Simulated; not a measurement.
# ZnF2I4, a composed functional: a self-consistent calculation at fixed positions

Program: an electronic-structure code (development build), plane waves with its own PAW datasets. The cell is a known structure type with other elements put in, at an estimated volume. It was generated, and needn't be a real material.

## Input

Lengths are in Å, energies in eV and positions fractional. Keys for the starting density, mixing and convergence are left out.

```yaml
crystal:
  lattice:
    - [0.0, 6.13613, 0.0]
    - [6.13613, 0.0, 0.0]
    - [3.068065, 3.068065, -6.135644]
  atoms:
    - { symbol: Zn, position: [0.0, 0.0, 0.0] }
    - { symbol: F, position: [0.5, 0.5, 0.0] }
    - { symbol: I, position: [0.37, 0.39, 0.74] }
    - { symbol: I, position: [0.61, 0.11, 0.26] }
    - { symbol: I, position: [0.89, 0.87, 0.74] }
    - { symbol: I, position: [0.13, 0.63, 0.26] }
    - { symbol: F, position: [0.75, 0.25, 0.5] }
kpoints:
  mp_grid: { grid: [2, 2, 2], shift: [0, 0, 0] }
magnetization:
  spin_polarized: false
scf:
  occupations: { method: fermi_dirac }
hamiltonian:
  pseudopotentials: { kind: paw }
  xc:
    exchange: pbe
    correlation: pbe
    exx: { coeff: 0.272, omega: 0.217 }
basis:
  ecutwfc: 420
```

## Result

The hybrid ran on the mesh above. Its free energy and density were then corrected to a 4×4×3 mesh, by adding the change that a PBE run showed between the two meshes.

- Free energy: -35000.5581 eV per cell, -5000.0797 eV per atom (its zero depends on the PAW datasets)
- Valence electrons: 94
- k-points at the start of the run: 4
- Spin: not polarised

Electrons near each atom are the smooth valence density's integral over a sphere (radii in Å: Zn 1.40, F 0.96, I 1.40). The spheres may overlap, only waves up to 11 Å⁻¹ are summed, and the values aren't ionic charges.

| Atom | Electrons |
|---|---|
| Zn 1 | 11.05 |
| F 2 | 6.59 |
| I 3 | 14.89 |
| I 4 | 14.89 |
| I 5 | 14.89 |
| I 6 | 14.89 |
| F 7 | 6.58 |

Long-wave Fourier components of the smooth valence density, as its integral over the cell times exp(-iG·r), in electrons:

| h k l | d, Å | Re | Im |
|---|---|---|---|
| 0 0 1 | 6.136 | 7.06 | 0.00 |
| 0 1 0 | 5.488 | 3.88 | -3.95 |
| 0 1 1 | 5.488 | 3.88 | 3.95 |
| 1 0 0 | 5.488 | 3.88 | 3.95 |
| 1 0 1 | 5.488 | 3.88 | -3.95 |
| 1 1 1 | 4.339 | 9.50 | 0.00 |
| 1 -1 0 | 4.339 | 9.50 | 0.00 |
| 1 1 0 | 3.543 | 21.0 | 45.3 |
| 1 1 2 | 3.543 | 21.0 | -45.3 |
| 1 -1 1 | 3.543 | 21.0 | 45.3 |
| 1 -1 -1 | 3.543 | 21.0 | -45.3 |
| 0 1 2 | 3.404 | 3.08 | -7.45 |
| 0 1 -1 | 3.404 | 3.08 | 7.45 |
| 1 0 2 | 3.404 | 3.08 | 7.45 |

This state isn't known to be the ground state.
